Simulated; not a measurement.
# BiAgCs2Br6, r2SCAN: a self-consistent calculation at fixed positions

Program: an electronic-structure code (development build), plane waves with its own PAW datasets. The cell is a slab in vacuum. It was generated, and needn't be a real material.

## Input

Lengths are in Å, energies in eV and positions fractional. Keys for the starting density, mixing and convergence are left out.

```yaml
crystal:
  lattice:
    - [7.618841, 0.0, 0.0]
    - [-0.036829, 8.28006, 0.0]
    - [0.0, 0.0, 14.200314]
  atoms:
    - { symbol: Bi, position: [0.649672, 0.39926, 0.299537] }
    - { symbol: Ag, position: [0.087249, 0.900093, 0.302078] }
    - { symbol: Cs, position: [0.133248, 0.418156, 0.088381] }
    - { symbol: Cs, position: [0.636343, 0.842101, 0.119634] }
    - { symbol: Br, position: [0.904221, 0.642684, 0.297316] }
    - { symbol: Br, position: [0.625714, 0.369948, 0.103766] }
    - { symbol: Br, position: [0.387089, 0.136916, 0.302017] }
    - { symbol: Br, position: [0.122476, 0.881616, 0.096968] }
    - { symbol: Br, position: [0.380329, 0.64428, 0.307769] }
    - { symbol: Br, position: [0.91283, 0.097801, 0.313981] }
kpoints:
  mp_grid: { grid: [3, 2, 1], shift: [0.0, 0.0, 0.0] }
magnetization:
  spin_polarized: false
scf:
  occupations: { method: fermi_dirac }
  lower_state_search: "off"
hamiltonian:
  pseudopotentials: { kind: paw }
  xc: r2scan
basis:
  ecutwfc: 500
```

## Result

- Free energy: -48153.5786 eV per cell, -4815.3579 eV per atom (its zero depends on the PAW datasets)
- Energy extrapolated to zero smearing: -48153.5782 eV per cell
- Valence electrons: 94
- k-points at the start of the run: 4
- Spin: not polarised

Electrons near each atom are the smooth valence density's integral over a sphere (radii in Å: Bi 1.40, Ag 1.40, Cs 1.40, Br 1.40). The spheres may overlap, only waves up to 11 Å⁻¹ are summed, and the values aren't ionic charges.

| Atom | Electrons |
|---|---|
| Bi 1 | 12.50 |
| Ag 2 | 18.27 |
| Cs 3 | 6.66 |
| Cs 4 | 6.67 |
| Br 5 | 6.15 |
| Br 6 | 6.06 |
| Br 7 | 6.05 |
| Br 8 | 6.07 |
| Br 9 | 6.04 |
| Br 10 | 6.45 |

Long-wave Fourier components of the smooth valence density, as its integral over the cell times exp(-iG·r), in electrons:

| h k l | d, Å | Re | Im |
|---|---|---|---|
| 0 0 1 | 14.200 | 4.50 | -75.1 |
| 0 1 0 | 8.280 | 3.37 | 6.40 |
| 1 0 0 | 7.619 | 8.80 | -0.16 |
| 0 1 1 | 7.153 | 1.66 | -4.04 |
| 0 1 -1 | 7.153 | -9.82 | 4.41 |
| 0 0 2 | 7.100 | -35.6 | 8.48 |
| 1 0 1 | 6.713 | -1.19 | -7.53 |
| 1 0 -1 | 6.713 | -2.75 | 6.75 |
| 1 -1 0 | 5.619 | 8.22 | -26.6 |
| 1 1 0 | 5.594 | 27.0 | 0.13 |
| 0 1 2 | 5.390 | -5.21 | 1.17 |
| 0 1 -2 | 5.390 | -4.97 | -8.99 |
| 1 -1 1 | 5.225 | -27.4 | 0.35 |
| 1 -1 -1 | 5.225 | 22.7 | 15.6 |

This state isn't known to be the ground state.
